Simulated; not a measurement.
# Mn2, PBE: a self-consistent calculation at fixed positions

Program: an electronic-structure code (development build), plane waves with its own PAW datasets. The cell is a known structure type with other elements put in, at an estimated volume. It was generated, and needn't be a real material.

## Input

Lengths are in Å, energies in eV and positions fractional. Keys for the starting density, mixing and convergence are left out.

```yaml
crystal:
  lattice:
    - [2.74664595, 0.0, 0.0]
    - [0.0, 2.74664595, 0.0]
    - [0.0, 0.0, 3.88434396]
  atoms:
    - { symbol: Mn, position: [0.0, 0.0, 0.0], spin: 3.6, spin_axis: [0.68177, 0.69483, -0.22893] }
    - { symbol: Mn, position: [0.5, 0.5, 0.5], spin: 3.6, spin_axis: [-0.02787, -0.38884, 0.92088] }
kpoints:
  mp_grid: { grid: [7, 7, 5], shift: [0.5, 0.5, 0.0] }
magnetization:
  noncollinear: true
  spin_orbit: false
scf:
  occupations: { method: gaussian, width: 0.0251 }
hamiltonian:
  pseudopotentials: { kind: paw }
  xc: pbe
basis:
  ecutwfc: 420
```

## Result

The moments were held by a constraint that the input above leaves out: spin_locking {"lock_directions": true}.

- Free energy: -7796.9843 eV per cell, -3898.4921 eV per atom (its zero depends on the PAW datasets)
- Energy extrapolated to zero smearing: -7796.9839 eV per cell
- Valence electrons: 30
- k-points at the start of the run: 30
- Spin: spinor wavefunctions
- Total spin moment of the cell: about (2.0, 0.9, 2.1) μB

Electrons near each atom are the smooth valence density's integral over a sphere (radii in Å: Mn 1.40). The spheres may overlap, only waves up to 11 Å⁻¹ are summed, and the values aren't ionic charges. The spin moments are the program's own, under a smooth weight round each atom that overlaps its neighbours', so an atom can show some of a neighbour's spin and they needn't add up to the total.

| Atom | Electrons | Spin moment (x, y, z), μB |
|---|---|---|
| Mn 1 | 14.36 | 1.90, 1.93, -0.61 |
| Mn 2 | 14.36 | -0.06, -1.06, 2.56 |

Long-wave Fourier components of the smooth valence density, as its integral over the cell times exp(-iG·r), in electrons:

| h k l | d, Å | Re | Im |
|---|---|---|---|
| 0 1 1 | 2.243 | 16.6 | 0.00 |
| 0 1 -1 | 2.243 | 16.6 | 0.00 |
| 1 0 1 | 2.243 | 16.6 | 0.00 |
| 1 0 -1 | 2.243 | 16.6 | 0.00 |
| 0 0 2 | 1.942 | 14.5 | 0.00 |
| 1 1 0 | 1.942 | 14.5 | 0.00 |
| 1 -1 0 | 1.942 | 14.5 | 0.00 |
| 1 1 2 | 1.373 | 9.07 | 0.00 |
| 1 1 -2 | 1.373 | 9.07 | 0.00 |
| 1 -1 2 | 1.373 | 9.07 | 0.00 |
| 1 -1 -2 | 1.373 | 9.07 | 0.00 |
| 0 2 0 | 1.373 | 9.01 | 0.00 |
| 2 0 0 | 1.373 | 9.01 | 0.00 |
| 0 1 3 | 1.171 | 6.42 | 0.00 |
